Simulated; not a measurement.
# Dy4Ge8Ni4, PBE: a self-consistent calculation at fixed positions

Program: an electronic-structure code (development build), plane waves with its own PAW datasets. The cell matches entry 4310637 of the Crystallography Open Database, at 1.008 times its volume per atom.

## Input

Lengths are in Å, energies in eV and positions fractional. Keys for the starting density, mixing and convergence are left out.

```yaml
crystal:
  lattice:
    - [0.0, 8.887863, 0.0]
    - [4.189412, 0.0, 0.0]
    - [2.094706, 4.443931, -7.893248]
  atoms:
    - { symbol: Dy, position: [0.70813, 0.20813, 0.58374] }
    - { symbol: Dy, position: [0.29187, 0.79187, 0.41626] }
    - { symbol: Dy, position: [0.28309, 0.0, 0.0] }
    - { symbol: Dy, position: [0.71691, 0.0, 0.0] }
    - { symbol: Ge, position: [0.91432, 0.41432, 0.17136] }
    - { symbol: Ge, position: [0.08568, 0.58568, 0.82864] }
    - { symbol: Ge, position: [0.57863, 0.57863, 0.84274] }
    - { symbol: Ge, position: [0.42137, 0.42137, 0.15726] }
    - { symbol: Ge, position: [0.34978, 0.19068, 0.61864] }
    - { symbol: Ge, position: [0.03158, 0.19068, 0.61864] }
    - { symbol: Ge, position: [0.65022, 0.80932, 0.38136] }
    - { symbol: Ge, position: [0.96842, 0.80932, 0.38136] }
    - { symbol: Ni, position: [0.5818, 0.3466, 0.3068] }
    - { symbol: Ni, position: [0.1114, 0.3466, 0.3068] }
    - { symbol: Ni, position: [0.4182, 0.6534, 0.6932] }
    - { symbol: Ni, position: [0.8886, 0.6534, 0.6932] }
kpoints:
  mp_grid: { grid: [3, 5, 3], shift: [0.0, 0.0, 0.0] }
magnetization:
  spin_polarized: false
scf:
  occupations: { method: fermi_dirac }
  lower_state_search: "off"
hamiltonian:
  pseudopotentials: { kind: paw }
  xc: pbe
basis:
  ecutwfc: 420
```

## Result

- Free energy: -100136.2742 eV per cell, -6258.5171 eV per atom (its zero depends on the PAW datasets)
- Energy extrapolated to zero smearing: -100134.6808 eV per cell
- Valence electrons: 264
- k-points at the start of the run: 16
- Spin: not polarised

Electrons near each atom are the smooth valence density's integral over a sphere (radii in Å: Dy 1.40, Ge 1.40, Ni 1.38). The spheres may overlap, only waves up to 11 Å⁻¹ are summed, and the values aren't ionic charges.

| Atom | Electrons |
|---|---|
| Dy 1 | 17.98 |
| Dy 2 | 17.98 |
| Dy 3 | 17.86 |
| Dy 4 | 17.86 |
| Ge 5 | 12.76 |
| Ge 6 | 12.76 |
| Ge 7 | 13.25 |
| Ge 8 | 13.25 |
| Ge 9 | 13.09 |
| Ge 10 | 13.09 |
| Ge 11 | 13.09 |
| Ge 12 | 13.09 |
| Ni 13 | 17.91 |
| Ni 14 | 17.91 |
| Ni 15 | 17.91 |
| Ni 16 | 17.91 |

Long-wave Fourier components of the smooth valence density, as its integral over the cell times exp(-iG·r), in electrons:

| h k l | d, Å | Re | Im |
|---|---|---|---|
| 0 0 1 | 7.893 | -30.8 | 0.00 |
| 1 0 0 | 7.745 | -11.2 | 0.00 |
| 1 0 1 | 7.745 | -11.2 | 0.00 |
| 1 0 2 | 4.528 | -3.95 | 0.00 |
| 1 0 -1 | 4.528 | -3.95 | 0.00 |
| 2 0 1 | 4.444 | -31.9 | 0.00 |
| 0 1 0 | 4.049 | -19.5 | 0.00 |
| 0 1 1 | 4.049 | -19.5 | 0.00 |
| 0 0 2 | 3.947 | -18.8 | 0.00 |
| 2 0 0 | 3.872 | 4.08 | 0.00 |
| 2 0 2 | 3.872 | 4.08 | 0.00 |
| 1 1 1 | 3.789 | -6.12 | 0.00 |
| 1 -1 0 | 3.789 | -6.12 | 0.00 |
| 1 1 0 | 3.416 | 1.38 | 0.00 |

This state isn't known to be the ground state.
